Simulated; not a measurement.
# HgTiO3, revPBE: a self-consistent calculation at fixed positions

Program: an electronic-structure code (development build), plane waves with its own PAW datasets. The cell is a known structure type with other elements put in, at an estimated volume. It was generated, and needn't be a real material.

## Input

Lengths are in Å, energies in eV and positions fractional. Keys for the starting density, mixing and convergence are left out.

```yaml
crystal:
  lattice:
    - [3.79239795, 0.0, 0.0]
    - [0.0, 3.79239795, 0.0]
    - [0.0, 0.0, 3.96784385]
  atoms:
    - { symbol: Hg, position: [0.0, 0.0, 0.0] }
    - { symbol: Ti, position: [0.5, 0.5, 0.5325] }
    - { symbol: O, position: [0.5, 0.5, 0.096] }
    - { symbol: O, position: [0.5, 0.0, 0.596] }
    - { symbol: O, position: [0.0, 0.5, 0.596] }
kpoints:
  mp_grid: { grid: [5, 5, 5], shift: [0.5, 0.5, 0.5] }
magnetization:
  spin_polarized: false
scf:
  occupations: { method: methfessel_paxton, width: 0.1759 }
  lower_state_search: "off"
hamiltonian:
  pseudopotentials: { kind: paw }
  xc: revpbe
basis:
  ecutwfc: 420
```

## Result

- Free energy: -18033.5021 eV per cell, -3606.7004 eV per atom (its zero depends on the PAW datasets)
- Energy extrapolated to zero smearing: -18033.5023 eV per cell
- Valence electrons: 50
- k-points at the start of the run: 18
- Spin: not polarised

Electrons near each atom are the smooth valence density's integral over a sphere (radii in Å: Hg 1.40, Ti 1.40, O 0.95). The spheres may overlap, only waves up to 11 Å⁻¹ are summed, and the values aren't ionic charges.

| Atom | Electrons |
|---|---|
| Hg 1 | 18.29 |
| Ti 2 | 12.58 |
| O 3 | 5.73 |
| O 4 | 5.74 |
| O 5 | 5.74 |

Long-wave Fourier components of the smooth valence density, as the integral over the cell of the density times exp(-iG·r), in electrons:

| h k l | d, Å | Re | Im |
|---|---|---|---|
| 0 0 1 | 3.968 | 2.25 | 4.66 |
| 0 1 0 | 3.792 | 1.14 | 0.00 |
| 1 0 0 | 3.792 | 1.14 | 0.00 |
| 0 1 1 | 2.742 | 14.6 | 1.08 |
| 0 1 -1 | 2.742 | 14.6 | -1.08 |
| 1 0 1 | 2.742 | 14.6 | 1.08 |
| 1 0 -1 | 2.742 | 14.6 | -1.08 |
| 1 1 0 | 2.682 | 13.7 | 0.00 |
| 1 -1 0 | 2.682 | 13.7 | 0.00 |
| 1 1 1 | 2.222 | 12.4 | -4.81 |
| 1 1 -1 | 2.222 | 12.4 | 4.81 |
| 1 -1 1 | 2.222 | 12.4 | -4.81 |
| 1 -1 -1 | 2.222 | 12.4 | 4.81 |
| 0 0 2 | 1.984 | 15.3 | -10.3 |

This state isn't known to be the ground state.
